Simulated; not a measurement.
# O2H2Na2, HSE06: a self-consistent calculation at fixed positions

Program: an electronic-structure code (development build), plane waves with its own PAW datasets. The cell matches entry 2310820 of the Crystallography Open Database, at 1.030 times its volume per atom.

## Input

Lengths are in Å, energies in eV and positions fractional. Keys for the starting density, mixing and convergence are left out.

```yaml
crystal:
  lattice:
    - [3.377766, 0.0, 0.0]
    - [0.0, 3.478745, 0.0]
    - [1.287984, 0.0, 5.77295]
  atoms:
    - { symbol: O, position: [0.164, 0.25, 0.236] }
    - { symbol: O, position: [0.836, 0.75, 0.764] }
    - { symbol: H, position: [0.073, 0.25, 0.389] }
    - { symbol: H, position: [0.927, 0.75, 0.611] }
    - { symbol: Na, position: [0.32, 0.25, 0.821] }
    - { symbol: Na, position: [0.68, 0.75, 0.179] }
kpoints:
  mp_grid: { grid: [4, 4, 2], shift: [0, 0, 0] }
magnetization:
  spin_polarized: false
scf:
  occupations: { method: methfessel_paxton, width: 0.0545 }
hamiltonian:
  pseudopotentials: { kind: paw }
  xc: hse06
basis:
  ecutwfc: 420
```

## Result

The hybrid ran on the mesh above. Its free energy and density were then corrected to a 6×5×3 mesh, by adding the change that a PBE run showed between the two meshes.

- Free energy: -4142.0685 eV per cell, -690.3447 eV per atom (its zero depends on the PAW datasets)
- Valence electrons: 32
- k-points at the start of the run: 18
- Spin: not polarised

Electrons near each atom are the smooth valence density's integral over a sphere (radii in Å: O 0.95, H 0.66, Na 1.40). The spheres may overlap, only waves up to 11 Å⁻¹ are summed, and the values aren't ionic charges.

| Atom | Electrons |
|---|---|
| O 1 | 5.92 |
| O 2 | 5.92 |
| H 3 | 1.30 |
| H 4 | 1.30 |
| Na 5 | 8.34 |
| Na 6 | 8.34 |

Long-wave Fourier components of the smooth valence density, as its integral over the cell times exp(-iG·r), in electrons:

| h k l | d, Å | Re | Im |
|---|---|---|---|
| 0 0 1 | 5.773 | 6.82 | 0.00 |
| 1 0 0 | 3.297 | 0.17 | 0.00 |
| 1 0 1 | 3.176 | -0.18 | 0.00 |
| 0 1 1 | 2.980 | 2.14 | 0.00 |
| 0 1 -1 | 2.980 | -2.14 | 0.00 |
| 0 0 2 | 2.886 | -17.3 | 0.00 |
| 1 0 -1 | 2.627 | -5.42 | 0.00 |
| 1 0 2 | 2.452 | 7.25 | 0.00 |
| 1 1 0 | 2.393 | -17.7 | 0.00 |
| 1 -1 0 | 2.393 | 17.7 | 0.00 |
| 1 1 1 | 2.345 | -13.7 | 0.00 |
| 1 -1 1 | 2.345 | 13.7 | 0.00 |
| 0 1 2 | 2.221 | 8.55 | 0.00 |
| 0 1 -2 | 2.221 | -8.55 | 0.00 |

This state isn't known to be the ground state.
